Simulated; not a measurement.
# Cs2O4N8C2, r2SCAN: a self-consistent calculation at fixed positions

Program: an electronic-structure code (development build), plane waves with its own PAW datasets. The cell is disordered. It was generated, and needn't be a real material.

## Input

Lengths are in Å, energies in eV and positions fractional. Keys for the starting density, mixing and convergence are left out.

```yaml
crystal:
  lattice:
    - [6.615895, 0.316886, -0.036569]
    - [-0.949042, 7.014031, -0.844444]
    - [0.063847, 0.109778, 5.722826]
  atoms:
    - { symbol: Cs, position: [0.417858, 0.816528, 0.559095] }
    - { symbol: Cs, position: [0.89411, 0.581021, 0.117507] }
    - { symbol: O, position: [0.906371, 0.009064, 0.745678] }
    - { symbol: O, position: [0.882944, 0.265925, 0.692087] }
    - { symbol: O, position: [0.280412, 0.226777, 0.780394] }
    - { symbol: O, position: [0.649821, 0.21172, 0.490139] }
    - { symbol: "N", position: [0.943311, 0.750189, 0.637877] }
    - { symbol: "N", position: [0.050677, 0.186487, 0.200121] }
    - { symbol: "N", position: [0.495585, 0.396262, 0.351581] }
    - { symbol: "N", position: [0.424324, 0.133416, 0.201744] }
    - { symbol: "N", position: [0.697596, 0.479835, 0.608315] }
    - { symbol: "N", position: [0.096569, 0.123072, 0.524075] }
    - { symbol: "N", position: [0.602934, 0.934434, 0.072604] }
    - { symbol: "N", position: [0.181226, 0.987354, 0.004036] }
    - { symbol: C, position: [0.556351, 0.251214, 0.923108] }
    - { symbol: C, position: [0.198185, 0.390777, 0.44469] }
kpoints:
  mp_grid: { grid: [3, 3, 3], shift: [0.0, 0.0, 0.0] }
magnetization:
  spin_polarized: false
scf:
  occupations: { method: fermi_dirac }
  lower_state_search: "off"
hamiltonian:
  pseudopotentials: { kind: paw }
  xc: r2scan
basis:
  ecutwfc: 500
```

## Result

- Free energy: -17170.7334 eV per cell, -1073.1708 eV per atom (its zero depends on the PAW datasets)
- Energy extrapolated to zero smearing: -17170.5137 eV per cell
- Valence electrons: 90
- k-points at the start of the run: 14
- Spin: not polarised

Electrons near each atom are the smooth valence density's integral over a sphere (radii in Å: Cs 1.40, O 0.95, N 1.02, C 1.06). The spheres may overlap, only waves up to 11 Å⁻¹ are summed, and the values aren't ionic charges.

| Atom | Electrons |
|---|---|
| Cs 1 | 6.69 |
| Cs 2 | 6.69 |
| O 3 | 5.22 |
| O 4 | 5.23 |
| O 5 | 5.26 |
| O 6 | 5.24 |
| N 7 | 4.19 |
| N 8 | 4.21 |
| N 9 | 4.27 |
| N 10 | 4.25 |
| N 11 | 4.19 |
| N 12 | 4.19 |
| N 13 | 4.17 |
| N 14 | 4.12 |
| C 15 | 2.88 |
| C 16 | 2.99 |

Long-wave Fourier components of the smooth valence density, as its integral over the cell times exp(-iG·r), in electrons:

| h k l | d, Å | Re | Im |
|---|---|---|---|
| 0 1 0 | 7.066 | 9.95 | -20.2 |
| 1 0 0 | 6.599 | 2.33 | 3.10 |
| 0 0 1 | 5.695 | -10.1 | 6.96 |
| 1 -1 0 | 5.042 | 4.52 | -10.0 |
| 0 1 -1 | 4.670 | 6.30 | -0.67 |
| 1 1 0 | 4.631 | -1.90 | -5.61 |
| 1 0 -1 | 4.316 | 6.07 | -10.1 |
| 1 0 1 | 4.307 | -2.43 | 5.88 |
| 0 1 1 | 4.231 | 7.11 | 8.37 |
| 1 -1 1 | 3.914 | -2.16 | -1.15 |
| 1 1 -1 | 3.718 | -12.4 | -7.13 |
| 1 -1 -1 | 3.650 | 2.42 | -7.48 |
| 0 2 0 | 3.533 | -6.94 | -3.03 |
| 1 1 1 | 3.480 | -9.02 | 8.71 |

This state isn't known to be the ground state.
